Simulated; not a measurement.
# Ga2OsSc6, r2SCAN +U: a self-consistent calculation at fixed positions

Program: an electronic-structure code (development build), plane waves with its own PAW datasets. The cell is a known structure type with other elements put in, at an estimated volume. It was generated, and needn't be a real material.

## Input

Lengths are in Å, energies in eV and positions fractional. Keys for the starting density, mixing and convergence are left out.

```yaml
crystal:
  lattice:
    - [7.1932212, 0.0, 0.0]
    - [-3.5966111, 6.229516, 0.0]
    - [0.0, 0.0, 3.64423888]
  atoms:
    - { symbol: Ga, position: [0.3333, 0.6667, 0.0] }
    - { symbol: Ga, position: [0.6667, 0.3333, 0.0] }
    - { symbol: Os, position: [0.0, 0.0, 0.5] }
    - { symbol: Sc, position: [0.6126, 0.0, 0.5] }
    - { symbol: Sc, position: [0.3874, 0.3874, 0.5] }
    - { symbol: Sc, position: [0.0, 0.6126, 0.5] }
    - { symbol: Sc, position: [0.2386, 0.0, 0.0] }
    - { symbol: Sc, position: [0.7614, 0.7614, 0.0] }
    - { symbol: Sc, position: [0.0, 0.2386, 0.0] }
kpoints:
  mp_grid: { grid: [3, 3, 5], shift: [0.0, 0.0, 0.5] }
magnetization:
  spin_polarized: false
scf:
  occupations: { method: fermi_dirac }
  lower_state_search: "off"
hamiltonian:
  pseudopotentials: { kind: paw }
  xc: r2scan
  hubbard:
    projectors: all-electron-ortho-atomic
    sites: [{ species: Os, l: d, u_eff: 3.22 }]
basis:
  ecutwfc: 500
```

## Result

- Free energy: -31821.4894 eV per cell, -3535.7210 eV per atom (its zero depends on the PAW datasets)
- Energy extrapolated to zero smearing: -31821.3381 eV per cell
- Valence electrons: 108
- k-points at the start of the run: 12
- Spin: not polarised

Electrons near each atom are the smooth valence density's integral over a sphere (radii in Å: Ga 1.40, Os 1.40, Sc 1.40). The spheres may overlap, only waves up to 11 Å⁻¹ are summed, and the values aren't ionic charges.

| Atom | Electrons |
|---|---|
| Ga 1 | 12.29 |
| Ga 2 | 12.29 |
| Os 3 | 15.57 |
| Sc 4 | 9.56 |
| Sc 5 | 9.56 |
| Sc 6 | 9.56 |
| Sc 7 | 9.94 |
| Sc 8 | 9.94 |
| Sc 9 | 9.94 |

Eigenvalues of the Hubbard occupation matrices (for one spin):

- Os 3 5d: 0.73 0.74 0.74 0.77 0.77

Long-wave Fourier components of the smooth valence density, as its integral over the cell times exp(-iG·r), in electrons:

| h k l | d, Å | Re | Im |
|---|---|---|---|
| 0 1 0 | 6.229 | 8.09 | 0.00 |
| 1 0 0 | 6.229 | 8.09 | 0.00 |
| 1 -1 0 | 6.229 | 8.08 | 0.00 |
| 0 0 1 | 3.644 | 9.35 | 0.00 |
| 1 1 0 | 3.597 | 14.9 | 3.16 |
| 1 -2 0 | 3.597 | 14.9 | 3.16 |
| 2 -1 0 | 3.597 | 14.9 | -3.16 |
| 0 1 1 | 3.146 | -8.18 | 0.00 |
| 0 1 -1 | 3.146 | -8.18 | 0.00 |
| 1 0 1 | 3.146 | -8.18 | 0.00 |
| 1 0 -1 | 3.146 | -8.18 | 0.00 |
| 1 -1 1 | 3.146 | -8.19 | 0.00 |
| 1 -1 -1 | 3.146 | -8.19 | 0.00 |
| 0 2 0 | 3.115 | 2.36 | 0.00 |

This state isn't known to be the ground state.
